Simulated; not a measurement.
# Bi2H8, a composed functional: a self-consistent calculation at fixed positions

Program: an electronic-structure code (development build), plane waves with its own PAW datasets. The cell is a known structure type with other elements put in, at an estimated volume. It was generated, and needn't be a real material.

## Input

Lengths are in Å, energies in eV and positions fractional. Keys for the starting density, mixing and convergence are left out.

```yaml
crystal:
  lattice:
    - [0.0, 4.673824, 0.0]
    - [4.560479, -2.336912, 0.0]
    - [-0.157448, 2.336912, -7.849908]
  atoms:
    - { symbol: Bi, position: [0.9258, 0.75, 0.75] }
    - { symbol: Bi, position: [0.0742, 0.25, 0.25] }
    - { symbol: H, position: [0.9698, 0.4509, 0.8035] }
    - { symbol: H, position: [0.3224, 0.0491, 0.6965] }
    - { symbol: H, position: [0.0302, 0.5491, 0.1965] }
    - { symbol: H, position: [0.6776, 0.9509, 0.3035] }
    - { symbol: H, position: [0.7493, 0.6467, 0.5765] }
    - { symbol: H, position: [0.6791, 0.8533, 0.9235] }
    - { symbol: H, position: [0.2507, 0.3533, 0.4235] }
    - { symbol: H, position: [0.3209, 0.1467, 0.0765] }
kpoints:
  mp_grid: { grid: [5, 4, 3], shift: [0.5, 0.0, 0.5] }
magnetization:
  spin_polarized: false
scf:
  occupations: { method: cold, width: 0.1849 }
  lower_state_search: "off"
hamiltonian:
  pseudopotentials: { kind: paw }
  xc:
    exchange: { pbe: { weight: 1.0, kappa: 1.06, mu: 0.262 } }
    correlation: pbesol
basis:
  ecutwfc: 420
```

## Result

- Free energy: -25112.9538 eV per cell, -2511.2954 eV per atom (its zero depends on the PAW datasets)
- Energy extrapolated to zero smearing: -25112.9477 eV per cell
- Valence electrons: 38
- k-points at the start of the run: 31
- Spin: not polarised

Electrons near each atom are the smooth valence density's integral over a sphere (radii in Å: Bi 1.40, H 0.66). The spheres may overlap, only waves up to 11 Å⁻¹ are summed, and the values aren't ionic charges.

| Atom | Electrons |
|---|---|
| Bi 1 | 13.15 |
| Bi 2 | 13.15 |
| H 3 | 0.65 |
| H 4 | 0.65 |
| H 5 | 0.65 |
| H 6 | 0.65 |
| H 7 | 0.66 |
| H 8 | 0.66 |
| H 9 | 0.66 |
| H 10 | 0.66 |

Long-wave Fourier components of the smooth valence density, as its integral over the cell times exp(-iG·r), in electrons:

| h k l | d, Å | Re | Im |
|---|---|---|---|
| 1 0 0 | 4.030 | 18.2 | 0.00 |
| 1 -1 1 | 4.030 | 18.2 | 0.00 |
| 1 0 1 | 4.012 | -9.22 | 0.00 |
| 1 -1 0 | 4.012 | 9.22 | 0.00 |
| 0 1 -1 | 3.978 | 21.0 | 0.00 |
| 0 0 2 | 3.925 | -20.5 | 0.00 |
| 0 1 1 | 3.909 | -19.3 | 0.00 |
| 1 0 -1 | 3.271 | 8.18 | 0.00 |
| 1 -1 2 | 3.271 | -8.18 | 0.00 |
| 1 0 2 | 3.242 | -17.2 | 0.00 |
| 1 -1 -1 | 3.242 | -17.2 | 0.00 |
| 1 1 0 | 2.522 | -9.96 | 0.00 |
| 1 -2 1 | 2.522 | 9.96 | 0.00 |
| 1 0 -2 | 2.517 | -11.6 | 0.00 |

This state isn't known to be the ground state.
